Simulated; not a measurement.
# RuNi4, HSE06: a self-consistent calculation at fixed positions

Program: an electronic-structure code (development build), plane waves with its own PAW datasets. The cell is a known structure type with other elements put in, at an estimated volume. It was generated, and needn't be a real material.

## Input

Lengths are in Å, energies in eV and positions fractional. Keys for the starting density, mixing and convergence are left out.

```yaml
crystal:
  lattice:
    - [3.749333, 0.0, 0.0]
    - [0.0, 3.749333, 0.0]
    - [0.0, 0.0, 3.749333]
  atoms:
    - { symbol: Ru, position: [0.0, 0.0, 0.0], spin: 2.0 }
    - { symbol: Ni, position: [0.5, 0.5, 0.5], spin: 2.0 }
    - { symbol: Ni, position: [0.0, 0.5, 0.5], spin: 2.0 }
    - { symbol: Ni, position: [0.5, 0.0, 0.5], spin: 2.0 }
    - { symbol: Ni, position: [0.5, 0.5, 0.0], spin: 2.0 }
kpoints:
  mp_grid: { grid: [5, 5, 5], shift: [0, 0, 0] }
magnetization:
  spin_polarized: true
scf:
  occupations: { method: fermi_dirac }
hamiltonian:
  pseudopotentials: { kind: paw }
  xc: hse06
basis:
  ecutwfc: 420
```

## Result

- Free energy: -29221.2818 eV per cell, -5844.2564 eV per atom (its zero depends on the PAW datasets)
- Energy extrapolated to zero smearing: -29221.2493 eV per cell
- Valence electrons: 88
- k-points at the start of the run: 10
- Spin: collinear
- Total spin moment of the cell: about 5.7 μB

Electrons near each atom are the smooth valence density's integral over a sphere (radii in Å: Ru 1.40, Ni 1.38). The spheres may overlap, only waves up to 11 Å⁻¹ are summed, and the values aren't ionic charges. The spin moments are the program's own, from other spheres that don't overlap.

| Atom | Electrons | Spin moment, μB |
|---|---|---|
| Ru 1 | 15.10 | 1.74 |
| Ni 2 | 21.71 | 0.95 |
| Ni 3 | 19.23 | 1.01 |
| Ni 4 | 19.24 | 1.14 |
| Ni 5 | 19.24 | 1.01 |

Long-wave Fourier components of the smooth valence density, as its integral over the cell times exp(-iG·r), in electrons:

| h k l | d, Å | Re | Im |
|---|---|---|---|
| 0 0 1 | 3.749 | -18.4 | 0.00 |
| 0 1 0 | 3.749 | -18.4 | 0.00 |
| 1 0 0 | 3.749 | -18.3 | 0.00 |
| 0 1 1 | 2.651 | 8.53 | 0.00 |
| 0 1 -1 | 2.651 | 8.46 | 0.00 |
| 1 0 1 | 2.651 | 8.48 | 0.00 |
| 1 0 -1 | 2.651 | 8.48 | 0.00 |
| 1 1 0 | 2.651 | 8.52 | 0.00 |
| 1 -1 0 | 2.651 | 8.52 | 0.00 |
| 1 1 1 | 2.165 | 28.9 | 0.00 |
| 1 1 -1 | 2.165 | 28.7 | 0.00 |
| 1 -1 1 | 2.165 | 28.7 | 0.00 |
| 1 -1 -1 | 2.165 | 28.9 | 0.00 |
| 0 0 2 | 1.875 | 44.8 | 0.00 |

This state isn't known to be the ground state.
